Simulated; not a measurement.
# O4ClBi2, a composed functional: a self-consistent calculation at fixed positions

Program: an electronic-structure code (development build), plane waves with its own PAW datasets. The cell is a crystal's, with a point defect. It was generated, and needn't be a real material.

## Input

Lengths are in Å, energies in eV and positions fractional. Keys for the starting density, mixing and convergence are left out.

```yaml
crystal:
  lattice:
    - [3.960531, -0.002673, -0.010422]
    - [-0.002673, 4.014955, -0.012193]
    - [-0.023943, -0.028013, 9.161226]
  atoms:
    - { symbol: O, position: [0.499877, 0.00487, 0.842075] }
    - { symbol: O, position: [0.001936, 0.500614, 0.839444] }
    - { symbol: O, position: [0.522647, 0.981439, 0.161567] }
    - { symbol: O, position: [0.985046, 0.488526, 0.153042] }
    - { symbol: Cl, position: [0.98788, 0.991816, 0.496842] }
    - { symbol: Bi, position: [0.490621, 0.509889, 0.714324] }
    - { symbol: Bi, position: [0.498055, 0.493395, 0.29252] }
kpoints:
  mp_grid: { grid: [5, 5, 2], shift: [0.5, 0.5, 0.0] }
magnetization:
  spin_polarized: false
scf:
  occupations: { method: cold, width: 0.1225 }
  lower_state_search: "off"
hamiltonian:
  pseudopotentials: { kind: paw }
  xc:
    exchange: { pbe: { weight: 1.0, kappa: 1.0, mu: 0.1127 } }
    correlation: pbe
basis:
  ecutwfc: 420
```

## Result

- Free energy: -27696.0953 eV per cell, -3956.5850 eV per atom (its zero depends on the PAW datasets)
- Energy extrapolated to zero smearing: -27696.0955 eV per cell
- Valence electrons: 61
- k-points at the start of the run: 26
- Spin: not polarised

Electrons near each atom are the smooth valence density's integral over a sphere (radii in Å: O 0.95, Cl 1.28, Bi 1.40). The spheres may overlap, only waves up to 11 Å⁻¹ are summed, and the values aren't ionic charges.

| Atom | Electrons |
|---|---|
| O 1 | 5.33 |
| O 2 | 5.35 |
| O 3 | 5.31 |
| O 4 | 5.30 |
| Cl 5 | 6.13 |
| Bi 6 | 12.59 |
| Bi 7 | 12.55 |

Long-wave Fourier components of the smooth valence density, as its integral over the cell times exp(-iG·r), in electrons:

| h k l | d, Å | Re | Im |
|---|---|---|---|
| 0 0 1 | 9.161 | -0.32 | 0.10 |
| 0 0 2 | 4.580 | -22.2 | 0.94 |
| 0 1 0 | 4.015 | -15.0 | 0.54 |
| 1 0 0 | 3.961 | -14.8 | 0.79 |
| 0 1 -1 | 3.686 | 0.70 | 0.13 |
| 0 1 1 | 3.669 | -0.55 | -0.57 |
| 1 0 -1 | 3.642 | -1.02 | 0.39 |
| 1 0 1 | 3.628 | 1.86 | 0.41 |
| 0 0 3 | 3.054 | -10.1 | -1.23 |
| 0 1 -2 | 3.028 | 16.4 | 0.15 |
| 0 1 2 | 3.010 | 17.6 | -0.23 |
| 1 0 -2 | 3.004 | 16.7 | 1.06 |
| 1 0 2 | 2.988 | 18.2 | -0.34 |
| 1 -1 0 | 2.821 | 1.20 | 1.63 |

This state isn't known to be the ground state.
